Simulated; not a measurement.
# NGeCa3, r2SCAN: a self-consistent calculation at fixed positions

Program: an electronic-structure code (development build), plane waves with its own PAW datasets. The cell is strained, with displaced atoms. It was generated, and needn't be a real material.

## Input

Lengths are in Å, energies in eV and positions fractional. Keys for the starting density, mixing and convergence are left out.

```yaml
crystal:
  lattice:
    - [4.788108, 0.037557, 0.031691]
    - [0.037557, 4.449072, 0.114564]
    - [0.031691, 0.114564, 4.623752]
  atoms:
    - { symbol: "N", position: [0.502976, 0.499098, 0.443387] }
    - { symbol: Ge, position: [0.013648, 0.958815, 0.006766] }
    - { symbol: Ca, position: [0.962157, 0.442554, 0.498642] }
    - { symbol: Ca, position: [0.492312, 0.976406, 0.525108] }
    - { symbol: Ca, position: [0.430646, 0.495084, 0.014218] }
kpoints:
  mp_grid: { grid: [4, 4, 4], shift: [0.5, 0.0, 0.0] }
magnetization:
  spin_polarized: false
scf:
  occupations: { method: gaussian, width: 0.0684 }
  lower_state_search: "off"
hamiltonian:
  pseudopotentials: { kind: paw }
  xc: r2scan
basis:
  ecutwfc: 500
```

## Result

- Free energy: -10155.9053 eV per cell, -2031.1811 eV per atom (its zero depends on the PAW datasets)
- Energy extrapolated to zero smearing: -10155.8998 eV per cell
- Valence electrons: 49
- k-points at the start of the run: 32
- Spin: not polarised

Electrons near each atom are the smooth valence density's integral over a sphere (radii in Å: N 1.02, Ge 1.40, Ca 1.40). The spheres may overlap, only waves up to 11 Å⁻¹ are summed, and the values aren't ionic charges.

| Atom | Electrons |
|---|---|
| N 1 | 4.96 |
| Ge 2 | 12.93 |
| Ca 3 | 8.65 |
| Ca 4 | 8.73 |
| Ca 5 | 8.86 |

Long-wave Fourier components of the smooth valence density, as its integral over the cell times exp(-iG·r), in electrons:

| h k l | d, Å | Re | Im |
|---|---|---|---|
| 1 0 0 | 4.787 | 0.22 | -2.73 |
| 0 0 1 | 4.619 | 0.20 | -1.68 |
| 0 1 0 | 4.444 | -0.12 | 1.26 |
| 1 0 1 | 3.346 | 8.38 | -4.26 |
| 1 0 -1 | 3.303 | 8.67 | -5.08 |
| 0 1 1 | 3.286 | 7.19 | 6.17 |
| 1 1 0 | 3.283 | 8.50 | -0.16 |
| 1 -1 0 | 3.232 | 7.03 | 0.14 |
| 0 1 -1 | 3.125 | 7.13 | 1.20 |
| 1 1 1 | 2.736 | 20.2 | 5.16 |
| 1 -1 -1 | 2.683 | 20.2 | 0.55 |
| 1 1 -1 | 2.620 | 18.8 | 10.2 |
| 1 -1 1 | 2.614 | 19.7 | -4.64 |
| 2 0 0 | 2.394 | 22.5 | 4.44 |

This state isn't known to be the ground state.
